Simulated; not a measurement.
# O8Cu4Sr4, PBE +U: a self-consistent calculation at fixed positions

Program: an electronic-structure code (development build), plane waves with its own PAW datasets. The cell matches entry 1525982 of the Crystallography Open Database, at 0.964 times its volume per atom.

## Input

Lengths are in Å, energies in eV and positions fractional. Keys for the starting density, mixing and convergence are left out.

```yaml
crystal:
  lattice:
    - [1.76426528, 8.06020302, -3.83673369]
    - [1.76426528, -8.06020302, 0.0]
    - [1.76426528, 8.06020302, 3.83673369]
  atoms:
    - { symbol: O, position: [0.346, 0.058, 0.596], spin: 0.0 }
    - { symbol: O, position: [0.846, 0.058, 0.096], spin: 0.0 }
    - { symbol: O, position: [0.154, 0.942, 0.904], spin: 0.0 }
    - { symbol: O, position: [0.654, 0.942, 0.404], spin: 0.0 }
    - { symbol: O, position: [0.4655, 0.819, 0.7155], spin: 0.0 }
    - { symbol: O, position: [0.9655, 0.819, 0.2155], spin: 0.0 }
    - { symbol: O, position: [0.0345, 0.181, 0.7845], spin: 0.0 }
    - { symbol: O, position: [0.5345, 0.181, 0.2845], spin: 0.0 }
    - { symbol: Cu, position: [0.406, 0.938, 0.656], spin: 1.0 }
    - { symbol: Cu, position: [0.906, 0.938, 0.156], spin: -1.0 }
    - { symbol: Cu, position: [0.094, 0.062, 0.844], spin: 1.0 }
    - { symbol: Cu, position: [0.594, 0.062, 0.344], spin: -1.0 }
    - { symbol: Sr, position: [0.035, 0.68, 0.285], spin: 0.0 }
    - { symbol: Sr, position: [0.535, 0.68, 0.785], spin: 0.0 }
    - { symbol: Sr, position: [0.465, 0.32, 0.215], spin: 0.0 }
    - { symbol: Sr, position: [0.965, 0.32, 0.715], spin: 0.0 }
kpoints:
  mp_grid: { grid: [4, 5, 4], shift: [0.5, 0.0, 0.5] }
magnetization:
  spin_polarized: true
scf:
  occupations: { method: fermi_dirac }
hamiltonian:
  pseudopotentials: { kind: paw }
  xc: pbe
  hubbard:
    projectors: all-electron-ortho-atomic
    sites:
      - { species: Cu, l: d, u_eff: 3.71 }
      - { species: O, l: p, u_eff: 4.74 }
basis:
  ecutwfc: 420
```

## Result

- Free energy: -45209.6545 eV per cell, -2825.6034 eV per atom (its zero depends on the PAW datasets)
- Energy extrapolated to zero smearing: -45209.6544 eV per cell
- Valence electrons: 164
- k-points at the start of the run: 40
- Spin: collinear
- Total spin moment of the cell: about 0.0 μB

Electrons near each atom are the smooth valence density's integral over a sphere (radii in Å: O 0.95, Cu 1.40, Sr 1.40). The spheres may overlap, only waves up to 11 Å⁻¹ are summed, and the values aren't ionic charges. The spin moments are the program's own, from other spheres that don't overlap.

| Atom | Electrons | Spin moment, μB |
|---|---|---|
| O 1 | 5.75 | 0.07 |
| O 2 | 5.75 | -0.07 |
| O 3 | 5.75 | 0.07 |
| O 4 | 5.75 | -0.07 |
| O 5 | 5.77 | 0.07 |
| O 6 | 5.77 | -0.07 |
| O 7 | 5.77 | 0.07 |
| O 8 | 5.77 | -0.07 |
| Cu 9 | 19.20 | 0.60 |
| Cu 10 | 19.20 | -0.60 |
| Cu 11 | 19.20 | 0.60 |
| Cu 12 | 19.20 | -0.60 |
| Sr 13 | 8.24 | 0.00 |
| Sr 14 | 8.24 | 0.00 |
| Sr 15 | 8.24 | 0.00 |
| Sr 16 | 8.24 | 0.00 |

Long-wave Fourier components of the smooth valence density, as its integral over the cell times exp(-iG·r), in electrons:

| h k l | d, Å | Re | Im |
|---|---|---|---|
| 1 -1 1 | 8.060 | 31.6 | 0.00 |
| 2 -2 2 | 4.030 | -4.99 | 0.00 |
| 0 1 -2 | 3.464 | -28.0 | 0.00 |
| 2 -1 0 | 3.464 | 28.0 | 0.00 |
| 0 1 0 | 3.447 | 73.9 | 0.00 |
| 1 0 1 | 3.447 | 73.9 | 0.00 |
| 2 -1 2 | 2.950 | 30.7 | 0.00 |
| 1 -2 1 | 2.950 | 30.7 | 0.00 |
| 1 -2 3 | 2.779 | -37.7 | 0.00 |
| 3 -2 1 | 2.779 | 37.7 | 0.00 |
| 3 -3 3 | 2.687 | -18.9 | 0.00 |
| 0 0 2 | 2.564 | -43.3 | 0.00 |
| 1 -1 -1 | 2.564 | 43.3 | 0.00 |
| 2 0 0 | 2.564 | 43.3 | 0.00 |

This state isn't known to be the ground state.
